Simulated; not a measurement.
# Cr2O4H2, r2SCAN +U: a self-consistent calculation at fixed positions

Program: an electronic-structure code (development build), plane waves with its own PAW datasets. The cell is a known structure type with other elements put in, at an estimated volume. It was generated, and needn't be a real material.

## Input

Lengths are in Å, energies in eV and positions fractional. Keys for the starting density, mixing and convergence are left out.

```yaml
crystal:
  lattice:
    - [6.00643761, 0.0, 0.0]
    - [-1.5016094, 2.6008641, 0.0]
    - [-1.5016094, 0.86695134, 4.49290203]
  atoms:
    - { symbol: Cr, position: [0.0, 0.0, 0.0] }
    - { symbol: Cr, position: [0.5, 0.0, 0.0] }
    - { symbol: O, position: [0.30375, 0.3925, 0.8225] }
    - { symbol: O, position: [0.80375, 0.3925, 0.8225] }
    - { symbol: O, position: [0.2123, 0.5754, 0.2738] }
    - { symbol: O, position: [0.7123, 0.5754, 0.2738] }
    - { symbol: H, position: [0.24515, 0.5097, 0.4709] }
    - { symbol: H, position: [0.74515, 0.5097, 0.4709] }
kpoints:
  mp_grid: { grid: [4, 7, 4], shift: [0.5, 0.0, 0.5] }
magnetization:
  spin_polarized: true
scf:
  occupations: { method: fermi_dirac }
hamiltonian:
  pseudopotentials: { kind: paw }
  xc: r2scan
  hubbard: { projectors: atomic, sites: [{ species: Cr, l: d, u_eff: 4.78 }] }
basis:
  ecutwfc: 500
```

## Result

- Free energy: -9068.5278 eV per cell, -1133.5660 eV per atom (its zero depends on the PAW datasets)
- Energy extrapolated to zero smearing: -9068.5278 eV per cell
- Valence electrons: 54
- k-points at the start of the run: 56 (the crystal's symmetry wasn't imposed)
- Spin: collinear
- Total spin moment of the cell: about 6.0 μB

Electrons near each atom are the smooth valence density's integral over a sphere (radii in Å: Cr 1.40, O 0.95, H 0.66). The spheres may overlap, only waves up to 11 Å⁻¹ are summed, and the values aren't ionic charges. The spin moments are the program's own, from other spheres that don't overlap.

| Atom | Electrons | Spin moment, μB |
|---|---|---|
| Cr 1 | 13.99 | 2.48 |
| Cr 2 | 13.99 | 2.48 |
| O 3 | 5.87 | -0.07 |
| O 4 | 5.87 | -0.07 |
| O 5 | 6.01 | -0.01 |
| O 6 | 6.01 | -0.01 |
| H 7 | 1.32 | 0.00 |
| H 8 | 1.32 | 0.00 |

Long-wave Fourier components of the smooth valence density, as the integral over the cell of the density times exp(-iG·r), in electrons:

| h k l | d, Å | Re | Im |
|---|---|---|---|
| 0 0 1 | 4.493 | 24.2 | -1.30 |
| 0 1 0 | 2.554 | 2.21 | -1.36 |
| 2 0 0 | 2.554 | 2.21 | 1.36 |
| 2 -1 -1 | 2.554 | 2.21 | -1.36 |
| 2 0 -1 | 2.426 | 22.9 | 1.20 |
| 2 -1 0 | 2.426 | 22.9 | -1.20 |
| 0 1 1 | 2.426 | 22.9 | -1.20 |
| 0 0 2 | 2.247 | 4.37 | 8.04 |
| 0 1 -1 | 2.059 | 6.57 | -3.61 |
| 2 0 1 | 2.059 | 6.57 | 3.61 |
| 2 -1 -2 | 2.059 | 6.57 | -3.61 |
| 2 0 -2 | 1.872 | 21.2 | 5.45 |
| 2 -1 1 | 1.872 | 21.2 | -5.45 |
| 0 1 2 | 1.872 | 21.2 | -5.45 |

This state isn't known to be the ground state.
